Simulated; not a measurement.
# S4K2Fe2, a composed functional: a self-consistent calculation at fixed positions

Program: an electronic-structure code (development build), plane waves with its own PAW datasets. The cell is a known structure type with other elements put in, at an estimated volume. It was generated, and needn't be a real material.

## Input

Lengths are in Å, energies in eV and positions fractional. Keys for the starting density, mixing and convergence are left out.

```yaml
crystal:
  lattice:
    - [0.0, 0.0, 5.73094133]
    - [6.63303359, 0.0, 0.0]
    - [3.31651729, 5.74686077, -2.86547017]
  atoms:
    - { symbol: S, position: [0.865, 0.085, 0.23] }
    - { symbol: S, position: [0.635, 0.915, 0.77] }
    - { symbol: S, position: [0.135, 0.315, 0.77] }
    - { symbol: S, position: [0.365, 0.685, 0.23] }
    - { symbol: K, position: [0.28, 0.72, 0.56] }
    - { symbol: K, position: [0.72, 0.28, 0.44] }
    - { symbol: Fe, position: [0.0, 0.0, 0.0] }
    - { symbol: Fe, position: [0.5, 0.0, 0.0] }
kpoints:
  mp_grid: { grid: [4, 3, 3], shift: [0.5, 0.0, 0.5] }
magnetization:
  spin_polarized: false
scf:
  occupations: { method: cold, width: 0.011 }
  lower_state_search: "off"
hamiltonian:
  pseudopotentials: { kind: paw }
  xc: { exchange: b88, correlation: pbe }
basis:
  ecutwfc: 420
```

## Result

- Free energy: -15683.5602 eV per cell, -1960.4450 eV per atom (its zero depends on the PAW datasets)
- Energy extrapolated to zero smearing: -15683.5600 eV per cell
- Valence electrons: 74
- k-points at the start of the run: 12
- Spin: not polarised

Electrons near each atom are the smooth valence density's integral over a sphere (radii in Å: S 1.32, K 1.40, Fe 1.40). The spheres may overlap, only waves up to 11 Å⁻¹ are summed, and the values aren't ionic charges.

| Atom | Electrons |
|---|---|
| S 1 | 5.29 |
| S 2 | 5.29 |
| S 3 | 5.29 |
| S 4 | 5.29 |
| K 5 | 8.01 |
| K 6 | 8.01 |
| Fe 7 | 15.56 |
| Fe 8 | 15.51 |

Long-wave Fourier components of the smooth valence density, as the integral over the cell of the density times exp(-iG·r), in electrons:

| h k l | d, Å | Re | Im |
|---|---|---|---|
| 0 0 1 | 5.747 | 17.5 | 0.00 |
| 0 1 1 | 5.745 | 30.4 | 0.00 |
| 0 1 0 | 5.745 | 30.4 | 0.00 |
| 1 0 0 | 5.129 | -2.61 | 0.00 |
| 1 0 -1 | 5.129 | -2.61 | 0.00 |
| 1 1 0 | 4.337 | 13.1 | 0.00 |
| 1 -1 -1 | 4.337 | 13.1 | 0.00 |
| 1 1 1 | 3.462 | -10.6 | -12.3 |
| 1 -1 0 | 3.462 | -10.6 | 12.3 |
| 1 -1 -2 | 3.462 | -10.6 | -12.3 |
| 1 1 -1 | 3.462 | -10.6 | 12.3 |
| 0 1 2 | 3.318 | 27.5 | 0.00 |
| 0 1 -1 | 3.318 | 27.5 | 0.00 |
| 0 2 1 | 3.317 | 25.1 | 0.00 |

This state isn't known to be the ground state. Spin polarisation was switched off, and a magnetic state may lie much lower.
